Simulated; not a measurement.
# La6Sb2O6, a composed functional: a self-consistent calculation at fixed positions

Program: an electronic-structure code (development build), plane waves with its own PAW datasets. The cell is strained, with displaced atoms. It was generated, and needn't be a real material.

## Input

Lengths are in Å, energies in eV and positions fractional. Keys for the starting density, mixing and convergence are left out.

```yaml
crystal:
  lattice:
    - [-0.009813, 4.108536, -0.000541]
    - [6.975238, -2.070829, 0.040465]
    - [-1.103066, 2.058158, -10.964274]
  atoms:
    - { symbol: La, position: [0.624919, 0.782919, 0.552522] }
    - { symbol: La, position: [0.333855, 0.184011, 0.440051] }
    - { symbol: La, position: [0.606485, 0.36021, 0.108083] }
    - { symbol: La, position: [0.386691, 0.633964, 0.900164] }
    - { symbol: La, position: [0.153112, 0.106807, 0.798278] }
    - { symbol: La, position: [0.857294, 0.901063, 0.195193] }
    - { symbol: Sb, position: [0.117097, 0.563204, 0.308166] }
    - { symbol: Sb, position: [0.89204, 0.426367, 0.676858] }
    - { symbol: O, position: [0.169263, 0.973408, 0.587899] }
    - { symbol: O, position: [0.829144, 0.035543, 0.401507] }
    - { symbol: O, position: [0.44463, 0.066693, 0.193806] }
    - { symbol: O, position: [0.577653, 0.949863, 0.804182] }
    - { symbol: O, position: [0.168645, 0.319912, 0.983554] }
    - { symbol: O, position: [0.826131, 0.690241, 0.022798] }
kpoints:
  mp_grid: { grid: [5, 3, 2], shift: [0.0, 0.0, 0.0] }
magnetization:
  spin_polarized: false
scf:
  occupations: { method: fermi_dirac }
  lower_state_search: "off"
hamiltonian:
  pseudopotentials: { kind: paw }
  xc: { exchange: r2scan, correlation: pbe }
basis:
  ecutwfc: 500
```

## Result

- Free energy: -54020.4233 eV per cell, -3858.6017 eV per atom (its zero depends on the PAW datasets)
- Energy extrapolated to zero smearing: -54020.4215 eV per cell
- Valence electrons: 132
- k-points at the start of the run: 16
- Spin: not polarised

Electrons near each atom are the smooth valence density's integral over a sphere (radii in Å: La 1.40, Sb 1.40, O 0.95). The spheres may overlap, only waves up to 11 Å⁻¹ are summed, and the values aren't ionic charges.

| Atom | Electrons |
|---|---|
| La 1 | 8.10 |
| La 2 | 8.30 |
| La 3 | 8.22 |
| La 4 | 8.16 |
| La 5 | 8.26 |
| La 6 | 8.30 |
| Sb 7 | 13.25 |
| Sb 8 | 13.23 |
| O 9 | 5.75 |
| O 10 | 5.79 |
| O 11 | 5.73 |
| O 12 | 5.70 |
| O 13 | 5.72 |
| O 14 | 5.73 |

Long-wave Fourier components of the smooth valence density, as its integral over the cell times exp(-iG·r), in electrons:

| h k l | d, Å | Re | Im |
|---|---|---|---|
| 0 0 1 | 10.957 | -2.23 | -1.81 |
| 0 1 0 | 6.932 | 0.74 | -1.59 |
| 0 1 -1 | 6.159 | -12.6 | 0.40 |
| 0 1 1 | 5.597 | -6.79 | 0.52 |
| 0 0 2 | 5.479 | -7.40 | -2.04 |
| 0 1 -2 | 4.537 | 0.94 | -0.23 |
| 0 1 2 | 4.093 | -2.91 | 3.48 |
| 1 -1 1 | 3.902 | 3.11 | 0.05 |
| 1 0 0 | 3.892 | 8.15 | -1.03 |
| 1 -1 0 | 3.862 | -0.96 | 1.85 |
| 1 0 1 | 3.852 | -8.20 | 0.59 |
| 0 0 3 | 3.652 | 3.90 | 1.56 |
| 1 -1 2 | 3.515 | 0.51 | 0.51 |
| 1 0 -1 | 3.507 | -6.12 | 0.66 |

This state isn't known to be the ground state.
